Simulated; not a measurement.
# Co2Sb2S2Zr2In2Au4, a composed functional: a self-consistent calculation at fixed positions

Program: an electronic-structure code (development build), plane waves with its own PAW datasets. The cell is a stack of two films. It was generated, and needn't be a real material.

## Input

Lengths are in Å, energies in eV and positions fractional. Keys for the starting density, mixing and convergence are left out.

```yaml
crystal:
  lattice:
    - [4.726553, 0.015217, -0.080397]
    - [0.019879, 6.219915, 0.048696]
    - [-0.148418, 0.068817, 8.777249]
  atoms:
    - { symbol: Co, position: [0.804844, 0.820392, 0.300387], spin: 3.0 }
    - { symbol: Co, position: [0.180454, 0.325561, 0.094002], spin: 3.0 }
    - { symbol: Sb, position: [0.517215, 0.218457, 0.308004] }
    - { symbol: Sb, position: [0.448723, 0.663931, 0.110616] }
    - { symbol: S, position: [0.946402, 0.450472, 0.275766] }
    - { symbol: S, position: [0.00626, 0.977967, 0.097588] }
    - { symbol: Zr, position: [0.216205, 0.105911, 0.550753] }
    - { symbol: Zr, position: [0.695607, 0.610461, 0.818492] }
    - { symbol: In, position: [0.211082, 0.647058, 0.54117] }
    - { symbol: In, position: [0.658453, 0.134533, 0.826243] }
    - { symbol: Au, position: [0.701606, 0.867136, 0.545275] }
    - { symbol: Au, position: [0.197373, 0.356067, 0.83934] }
    - { symbol: Au, position: [0.693379, 0.32115, 0.554227] }
    - { symbol: Au, position: [0.22787, 0.888031, 0.826442] }
kpoints:
  mp_grid: { grid: [4, 3, 2], shift: [0.0, 0.5, 0.0] }
magnetization:
  spin_polarized: true
scf:
  occupations: { method: fermi_dirac }
hamiltonian:
  pseudopotentials: { kind: paw }
  xc: { exchange: { rpw86: 0.15, b88: 0.85 }, correlation: lda }
basis:
  ecutwfc: 420
```

## Result

- Free energy: -98313.6851 eV per cell, -7022.4061 eV per atom (its zero depends on the PAW datasets)
- Energy extrapolated to zero smearing: -98313.5117 eV per cell
- Valence electrons: 202
- k-points at the start of the run: 14
- Spin: collinear

Electrons near each atom are the smooth valence density's integral over a sphere (radii in Å: Co 1.39, Sb 1.40, S 1.32, Zr 1.40, In 1.40, Au 1.40). The spheres may overlap, only waves up to 11 Å⁻¹ are summed, and the values aren't ionic charges. The spin moments are the program's own, from other spheres that don't overlap.

| Atom | Electrons | Spin moment, μB |
|---|---|---|
| Co 1 | 16.99 | 0.30 |
| Co 2 | 17.32 | 0.09 |
| Sb 3 | 13.50 | 0.00 |
| Sb 4 | 13.24 | 0.00 |
| S 5 | 5.56 | 0.00 |
| S 6 | 5.39 | 0.00 |
| Zr 7 | 10.31 | 0.01 |
| Zr 8 | 10.08 | 0.01 |
| In 9 | 11.62 | 0.00 |
| In 10 | 11.77 | 0.00 |
| Au 11 | 18.28 | 0.01 |
| Au 12 | 18.21 | 0.00 |
| Au 13 | 18.32 | 0.00 |
| Au 14 | 18.12 | 0.00 |

Long-wave Fourier components of the smooth valence density, as its integral over the cell times exp(-iG·r), in electrons:

| h k l | d, Å | Re | Im |
|---|---|---|---|
| 0 0 1 | 8.773 | -10.3 | 13.9 |
| 0 1 0 | 6.219 | 2.99 | -6.44 |
| 0 1 1 | 5.112 | -8.63 | -1.55 |
| 0 1 -1 | 5.036 | -17.2 | -10.8 |
| 1 0 0 | 4.724 | -10.2 | -3.09 |
| 0 0 2 | 4.386 | -1.87 | 1.64 |
| 1 0 -1 | 4.220 | -5.50 | -35.8 |
| 1 0 1 | 4.102 | 19.6 | -35.4 |
| 1 1 0 | 3.775 | -15.4 | 14.1 |
| 1 -1 0 | 3.750 | 13.9 | 10.2 |
| 0 1 2 | 3.611 | -4.24 | 8.43 |
| 0 1 -2 | 3.558 | -4.52 | -13.7 |
| 1 -1 -1 | 3.494 | 5.24 | 36.4 |
| 1 1 -1 | 3.490 | -18.9 | -28.7 |

This state isn't known to be the ground state.
